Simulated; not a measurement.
# Cr2O4H2, a composed functional: a self-consistent calculation at fixed positions

Program: an electronic-structure code (development build), plane waves with its own PAW datasets. The cell matches entry 9015340 of the Crystallography Open Database, at 1.003 times its volume per atom.

## Input

Lengths are in Å, energies in eV and positions fractional. Keys for the starting density, mixing and convergence are left out.

```yaml
crystal:
  lattice:
    - [4.86644972, 0.0, 0.0]
    - [0.0, 4.30086743, 0.0]
    - [0.0, 0.0, 2.95922339]
  atoms:
    - { symbol: Cr, position: [0.0, 0.256, 0.0] }
    - { symbol: Cr, position: [0.5, 0.744, 0.5] }
    - { symbol: O, position: [0.364, 0.469, 0.0] }
    - { symbol: O, position: [0.864, 0.531, 0.5] }
    - { symbol: O, position: [0.667, 0.003, 0.0] }
    - { symbol: O, position: [0.167, 0.997, 0.5] }
    - { symbol: H, position: [0.5275, 0.211, 0.0] }
    - { symbol: H, position: [0.0275, 0.789, 0.5] }
kpoints:
  mp_grid: { grid: [4, 4, 6], shift: [0.0, 0.0, 0.5] }
magnetization:
  spin_polarized: false
scf:
  occupations: { method: fermi_dirac }
  lower_state_search: "off"
hamiltonian:
  pseudopotentials: { kind: paw }
  xc: { exchange: r2scan, correlation: pbe }
basis:
  ecutwfc: 500
```

## Result

- Free energy: -9071.4801 eV per cell, -1133.9350 eV per atom (its zero depends on the PAW datasets)
- Energy extrapolated to zero smearing: -9071.3378 eV per cell
- Valence electrons: 54
- k-points at the start of the run: 27
- Spin: not polarised

Electrons near each atom are the smooth valence density's integral over a sphere (radii in Å: Cr 1.40, O 0.95, H 0.66). The spheres may overlap, only waves up to 11 Å⁻¹ are summed, and the values aren't ionic charges.

| Atom | Electrons |
|---|---|
| Cr 1 | 13.99 |
| Cr 2 | 13.99 |
| O 3 | 5.78 |
| O 4 | 5.78 |
| O 5 | 5.88 |
| O 6 | 5.88 |
| H 7 | 0.83 |
| H 8 | 0.83 |

Long-wave Fourier components of the smooth valence density, as the integral over the cell of the density times exp(-iG·r), in electrons:

| h k l | d, Å | Re | Im |
|---|---|---|---|
| 0 1 0 | 4.301 | -0.36 | 0.00 |
| 1 1 0 | 3.223 | -1.03 | -17.0 |
| 1 -1 0 | 3.223 | 1.03 | 17.0 |
| 1 0 1 | 2.528 | 6.47 | 1.03 |
| 1 0 -1 | 2.528 | 6.47 | 1.03 |
| 0 1 1 | 2.438 | 0.00 | -18.4 |
| 0 1 -1 | 2.438 | 0.00 | -18.4 |
| 2 0 0 | 2.433 | 11.8 | 0.68 |
| 1 1 1 | 2.180 | 0.26 | 10.9 |
| 1 1 -1 | 2.180 | 0.26 | 10.9 |
| 1 -1 1 | 2.180 | 0.26 | 10.9 |
| 1 -1 -1 | 2.180 | 0.26 | 10.9 |
| 0 2 0 | 2.150 | -1.93 | 0.00 |
| 2 1 0 | 2.118 | -2.80 | -12.1 |

This state isn't known to be the ground state. Spin polarisation was switched off, and a magnetic state may lie much lower.
